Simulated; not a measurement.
# MnNbF6, PBE +U: a self-consistent calculation at fixed positions

Program: an electronic-structure code (development build), plane waves with its own PAW datasets. The cell is strained, with displaced atoms. It was generated, and needn't be a real material.

## Input

Lengths are in Å, energies in eV and positions fractional. Keys for the starting density, mixing and convergence are left out.

```yaml
crystal:
  lattice:
    - [5.447858, 0.011278, -0.094042]
    - [-2.714162, 4.831491, 0.046742]
    - [-0.090331, -3.225037, 4.830057]
  atoms:
    - { symbol: Mn, position: [0.492018, 0.025844, 0.533927], spin: 4.5 }
    - { symbol: Nb, position: [0.037005, 0.99107, 0.967141], spin: -1.0 }
    - { symbol: F, position: [0.313519, 0.415144, 0.271782] }
    - { symbol: F, position: [0.764337, 0.109622, 0.261955] }
    - { symbol: F, position: [0.208687, 0.992168, 0.303028] }
    - { symbol: F, position: [0.670898, 0.568815, 0.759687] }
    - { symbol: F, position: [0.235677, 0.89436, 0.766576] }
    - { symbol: F, position: [0.839137, 0.089125, 0.774911] }
kpoints:
  mp_grid: { grid: [4, 5, 4], shift: [0.5, 0.0, 0.5] }
magnetization:
  spin_polarized: true
scf:
  occupations: { method: fermi_dirac, width: 0.105 }
hamiltonian:
  pseudopotentials: { kind: paw }
  xc: pbe
  hubbard:
    projectors: all-electron-ortho-atomic
    sites:
      - { species: Mn, l: d, u_eff: 4.82 }
      - { species: Nb, l: d, u_eff: 0.81 }
basis:
  ecutwfc: 420
```

## Result

- Free energy: -13302.6979 eV per cell, -1662.8372 eV per atom (its zero depends on the PAW datasets)
- Energy extrapolated to zero smearing: -13302.6920 eV per cell
- Valence electrons: 70
- k-points at the start of the run: 40
- Spin: collinear
- Total spin moment of the cell: about 4.0 μB

Electrons near each atom are the smooth valence density's integral over a sphere (radii in Å: Mn 1.40, Nb 1.40, F 0.96). The spheres may overlap, only waves up to 11 Å⁻¹ are summed, and the values aren't ionic charges. The spin moments are the program's own, from other spheres that don't overlap.

| Atom | Electrons | Spin moment, μB |
|---|---|---|
| Mn 1 | 14.06 | 3.97 |
| Nb 2 | 12.66 | -0.31 |
| F 3 | 6.78 | -0.01 |
| F 4 | 6.67 | 0.02 |
| F 5 | 6.77 | 0.03 |
| F 6 | 6.78 | -0.02 |
| F 7 | 6.91 | 0.01 |
| F 8 | 6.77 | -0.01 |

Long-wave Fourier components of the smooth valence density, as the integral over the cell of the density times exp(-iG·r), in electrons:

| h k l | d, Å | Re | Im |
|---|---|---|---|
| 0 0 1 | 4.828 | -4.34 | 4.59 |
| 0 1 -1 | 4.588 | 6.31 | -0.16 |
| 1 -1 0 | 4.543 | 1.37 | -4.98 |
| 1 0 0 | 4.477 | -2.67 | -3.54 |
| 1 0 -1 | 4.030 | 28.7 | 1.05 |
| 0 1 0 | 4.022 | 30.1 | -5.19 |
| 1 -1 1 | 3.911 | 24.6 | -0.31 |
| 1 -1 -1 | 2.919 | 9.25 | 3.02 |
| 0 1 -2 | 2.899 | 7.17 | -1.01 |
| 1 0 1 | 2.839 | 7.93 | 1.63 |
| 1 1 -1 | 2.780 | 4.85 | -5.06 |
| 1 -2 1 | 2.770 | 7.52 | -0.37 |
| 2 -1 0 | 2.723 | -1.53 | -0.17 |
| 1 0 -2 | 2.507 | -6.57 | -8.82 |

This state isn't known to be the ground state.
